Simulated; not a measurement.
# Ti6Ni6, PBE: a self-consistent calculation at fixed positions

Program: an electronic-structure code (development build), plane waves with its own PAW datasets. The cell is a slab in vacuum. It was generated, and needn't be a real material.

## Input

Lengths are in Å, energies in eV and positions fractional. Keys for the starting density, mixing and convergence are left out.

```yaml
crystal:
  lattice:
    - [4.129228, 0.0, 0.0]
    - [-0.173821, -4.704427, 0.0]
    - [0.0, 0.0, 18.99701]
  atoms:
    - { symbol: Ti, position: [0.2521, 0.233834, 0.0633] }
    - { symbol: Ti, position: [0.279965, 0.172326, 0.216354] }
    - { symbol: Ti, position: [0.312904, 0.109351, 0.371036] }
    - { symbol: Ti, position: [0.765016, 0.715632, 0.03615] }
    - { symbol: Ti, position: [0.780108, 0.626123, 0.191517] }
    - { symbol: Ti, position: [0.818059, 0.555531, 0.344251] }
    - { symbol: Ni, position: [0.784531, 0.101193, 0.12215] }
    - { symbol: Ni, position: [0.813301, 0.046463, 0.284426] }
    - { symbol: Ni, position: [0.821408, 0.96355, 0.451205] }
    - { symbol: Ni, position: [0.271908, 0.759427, 0.112677] }
    - { symbol: Ni, position: [0.300354, 0.708667, 0.271194] }
    - { symbol: Ni, position: [0.312286, 0.622023, 0.428779] }
kpoints:
  mp_grid: { grid: [4, 4, 1], shift: [0.5, 0.0, 0.0] }
magnetization:
  spin_polarized: false
scf:
  occupations: { method: fermi_dirac }
  lower_state_search: "off"
hamiltonian:
  pseudopotentials: { kind: paw }
  xc: pbe
basis:
  ecutwfc: 420
```

## Result

- Free energy: -50034.9023 eV per cell, -4169.5752 eV per atom (its zero depends on the PAW datasets)
- Energy extrapolated to zero smearing: -50034.6433 eV per cell
- Valence electrons: 180
- k-points at the start of the run: 8
- Spin: not polarised

Electrons near each atom are the smooth valence density's integral over a sphere (radii in Å: Ti 1.40, Ni 1.38). The spheres may overlap, only waves up to 11 Å⁻¹ are summed, and the values aren't ionic charges.

| Atom | Electrons |
|---|---|
| Ti 1 | 10.89 |
| Ti 2 | 10.95 |
| Ti 3 | 10.85 |
| Ti 4 | 10.72 |
| Ti 5 | 10.92 |
| Ti 6 | 10.87 |
| Ni 7 | 17.91 |
| Ni 8 | 17.86 |
| Ni 9 | 17.26 |
| Ni 10 | 17.87 |
| Ni 11 | 17.87 |
| Ni 12 | 17.44 |

Long-wave Fourier components of the smooth valence density, as its integral over the cell times exp(-iG·r), in electrons:

| h k l | d, Å | Re | Im |
|---|---|---|---|
| 0 0 1 | 18.997 | 1.45 | -120 |
| 0 0 2 | 9.498 | -9.72 | -2.68 |
| 0 0 3 | 6.332 | -2.74 | -39.9 |
| 0 0 4 | 4.749 | -8.76 | -3.94 |
| 0 1 0 | 4.704 | 24.1 | 27.2 |
| 0 1 1 | 4.566 | 15.5 | -21.8 |
| 0 1 -1 | 4.566 | -15.0 | 10.0 |
| 0 1 2 | 4.216 | -6.12 | -1.91 |
| 0 1 -2 | 4.216 | 3.87 | 10.8 |
| 1 0 0 | 4.126 | 4.22 | -1.26 |
| 1 0 1 | 4.032 | -2.77 | -1.63 |
| 1 0 -1 | 4.032 | 3.42 | 2.68 |
| 0 0 5 | 3.799 | -19.8 | -32.7 |
| 1 0 2 | 3.785 | 1.96 | 0.93 |

This state isn't known to be the ground state.
